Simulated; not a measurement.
# Zr11B11, PBEsol: a self-consistent calculation at fixed positions

Program: an electronic-structure code (development build), plane waves with its own PAW datasets. The cell is a slab in vacuum. It was generated, and needn't be a real material.

## Input

Lengths are in Å, energies in eV and positions fractional. Keys for the starting density, mixing and convergence are left out.

```yaml
crystal:
  lattice:
    - [3.177653, 0.0, 0.0]
    - [-1.63691, -2.71643, 0.0]
    - [0.0, 0.0, 41.292367]
  atoms:
    - { symbol: Zr, position: [0.769658, 0.267754, 0.046834] }
    - { symbol: Zr, position: [0.096864, 0.920529, 0.108791] }
    - { symbol: Zr, position: [0.480314, 0.600312, 0.172169] }
    - { symbol: Zr, position: [0.792064, 0.25267, 0.232477] }
    - { symbol: Zr, position: [0.166363, 0.943443, 0.29973] }
    - { symbol: Zr, position: [0.519897, 0.607687, 0.36214] }
    - { symbol: Zr, position: [0.826045, 0.253015, 0.421744] }
    - { symbol: Zr, position: [0.177174, 0.931881, 0.487102] }
    - { symbol: Zr, position: [0.547599, 0.624548, 0.549965] }
    - { symbol: Zr, position: [0.841079, 0.283444, 0.61033] }
    - { symbol: Zr, position: [0.163317, 0.916864, 0.675362] }
    - { symbol: B, position: [0.093, 0.940611, 0.014895] }
    - { symbol: B, position: [0.441544, 0.591777, 0.075166] }
    - { symbol: B, position: [0.74471, 0.223985, 0.139721] }
    - { symbol: B, position: [0.099739, 0.925484, 0.203972] }
    - { symbol: B, position: [0.478672, 0.592274, 0.266973] }
    - { symbol: B, position: [0.751471, 0.251974, 0.331588] }
    - { symbol: B, position: [0.167758, 0.997042, 0.389816] }
    - { symbol: B, position: [0.466232, 0.567871, 0.455431] }
    - { symbol: B, position: [0.878895, 0.308807, 0.515292] }
    - { symbol: B, position: [0.193337, 0.913196, 0.580645] }
    - { symbol: B, position: [0.505439, 0.595349, 0.643177] }
kpoints:
  mp_grid: { grid: [7, 7, 1], shift: [0.5, 0.5, 0.0] }
magnetization:
  spin_polarized: false
scf:
  occupations: { method: cold, width: 0.0391 }
  lower_state_search: "off"
hamiltonian:
  pseudopotentials: { kind: paw }
  xc: pbesol
basis:
  ecutwfc: 420
```

## Result

- Free energy: -47085.9550 eV per cell, -2140.2707 eV per atom (its zero depends on the PAW datasets)
- Energy extrapolated to zero smearing: -47085.9543 eV per cell
- Valence electrons: 165
- k-points at the start of the run: 25
- Spin: not polarised

Electrons near each atom are the smooth valence density's integral over a sphere (radii in Å: Zr 1.40, B 1.15). The spheres may overlap, only waves up to 11 Å⁻¹ are summed, and the values aren't ionic charges.

| Atom | Electrons |
|---|---|
| Zr 1 | 10.94 |
| Zr 2 | 10.81 |
| Zr 3 | 10.86 |
| Zr 4 | 10.88 |
| Zr 5 | 10.82 |
| Zr 6 | 11.15 |
| Zr 7 | 10.80 |
| Zr 8 | 10.99 |
| Zr 9 | 10.81 |
| Zr 10 | 10.90 |
| Zr 11 | 10.39 |
| B 12 | 2.49 |
| B 13 | 3.35 |
| B 14 | 3.27 |
| B 15 | 3.42 |
| B 16 | 3.08 |
| B 17 | 3.36 |
| B 18 | 3.49 |
| B 19 | 3.17 |
| B 20 | 3.31 |
| B 21 | 3.42 |
| B 22 | 3.23 |

Long-wave Fourier components of the smooth valence density, as its integral over the cell times exp(-iG·r), in electrons:

| h k l | d, Å | Re | Im |
|---|---|---|---|
| 0 0 1 | 41.292 | -38.2 | -49.6 |
| 0 0 2 | 20.646 | 9.61 | -34.0 |
| 0 0 3 | 13.764 | 5.27 | -2.95 |
| 0 0 4 | 10.323 | -12.3 | -6.54 |
| 0 0 5 | 8.258 | -0.51 | -12.7 |
| 0 0 6 | 6.882 | 3.60 | -6.97 |
| 0 0 7 | 5.899 | -6.98 | -0.78 |
| 0 0 8 | 5.162 | -6.11 | -5.90 |
| 0 0 9 | 4.588 | 0.66 | -5.04 |
| 0 0 10 | 4.129 | 1.08 | 1.78 |
| 0 0 11 | 3.754 | -10.4 | -5.53 |
| 0 0 12 | 3.441 | -1.66 | -3.92 |
| 0 0 13 | 3.176 | 0.25 | 1.89 |
| 0 0 14 | 2.950 | -9.60 | 1.21 |

This state isn't known to be the ground state.
